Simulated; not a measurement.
# Mn6Ge6Zr, a composed functional: a self-consistent calculation at fixed positions

Program: an electronic-structure code (development build), plane waves with its own PAW datasets. The cell is a slab in vacuum. It was generated, and needn't be a real material.

## Input

Lengths are in Å, energies in eV and positions fractional. Keys for the starting density, mixing and convergence are left out.

```yaml
crystal:
  lattice:
    - [8.175216, 0.0, 0.0]
    - [0.044187, 5.263658, 0.0]
    - [0.0, 0.0, 16.949724]
  atoms:
    - { symbol: Mn, position: [0.23193, 0.802703, 0.185043] }
    - { symbol: Mn, position: [0.246328, 0.572157, 0.047738] }
    - { symbol: Mn, position: [0.252611, 0.337056, 0.180585] }
    - { symbol: Mn, position: [0.750258, 0.341463, 0.178475] }
    - { symbol: Mn, position: [0.752815, 0.594572, 0.048418] }
    - { symbol: Mn, position: [0.746025, 0.815005, 0.176534] }
    - { symbol: Ge, position: [0.496426, 0.57445, 0.127045] }
    - { symbol: Ge, position: [0.481704, 0.073677, 0.228359] }
    - { symbol: Zr, position: [0.507901, 0.103051, 0.039637] }
    - { symbol: Ge, position: [0.170334, 0.054587, 0.046085] }
    - { symbol: Ge, position: [0.821263, 0.086301, 0.045107] }
    - { symbol: Ge, position: [0.999953, 0.596535, 0.127352] }
    - { symbol: Ge, position: [0.989575, 0.063081, 0.212906] }
kpoints:
  mp_grid: { grid: [3, 4, 1], shift: [0.5, 0.0, 0.0] }
magnetization:
  spin_polarized: false
scf:
  occupations: { method: fermi_dirac, width: 0.1143 }
  lower_state_search: "off"
hamiltonian:
  pseudopotentials: { kind: paw }
  xc: { exchange: { b88: 0.48, rpbe: 0.52 }, correlation: pbe }
basis:
  ecutwfc: 420
```

## Result

- Free energy: -53429.5703 eV per cell, -4109.9669 eV per atom (its zero depends on the PAW datasets)
- Energy extrapolated to zero smearing: -53429.0348 eV per cell
- Valence electrons: 186
- k-points at the start of the run: 7
- Spin: not polarised

Electrons near each atom are the smooth valence density's integral over a sphere (radii in Å: Mn 1.40, Ge 1.40, Zr 1.40). The spheres may overlap, only waves up to 11 Å⁻¹ are summed, and the values aren't ionic charges.

| Atom | Electrons |
|---|---|
| Mn 1 | 14.59 |
| Mn 2 | 14.41 |
| Mn 3 | 14.54 |
| Mn 4 | 14.52 |
| Mn 5 | 14.46 |
| Mn 6 | 14.61 |
| Ge 7 | 13.15 |
| Ge 8 | 12.81 |
| Zr 9 | 9.89 |
| Ge 10 | 12.82 |
| Ge 11 | 12.93 |
| Ge 12 | 13.19 |
| Ge 13 | 12.96 |

Long-wave Fourier components of the smooth valence density, as the integral over the cell of the density times exp(-iG·r), in electrons:

| h k l | d, Å | Re | Im |
|---|---|---|---|
| 0 0 1 | 16.950 | 115 | -120 |
| 0 0 2 | 8.475 | -6.52 | -115 |
| 1 0 0 | 8.175 | 3.06 | 0.00 |
| 1 0 1 | 7.363 | 2.53 | -0.21 |
| 1 0 -1 | 7.363 | 4.46 | 3.18 |
| 1 0 2 | 5.884 | 2.94 | -2.07 |
| 1 0 -2 | 5.884 | 0.35 | 7.41 |
| 0 0 3 | 5.650 | -43.2 | -29.1 |
| 0 1 0 | 5.264 | 3.16 | 1.79 |
| 0 1 1 | 5.027 | -5.31 | 1.03 |
| 0 1 -1 | 5.027 | -6.74 | 8.58 |
| 1 0 3 | 4.648 | 0.61 | -3.82 |
| 1 0 -3 | 4.648 | -6.16 | 3.89 |
| 0 1 2 | 4.471 | -1.55 | 17.9 |

This state isn't known to be the ground state. Spin polarisation was switched off, and a magnetic state may lie much lower.
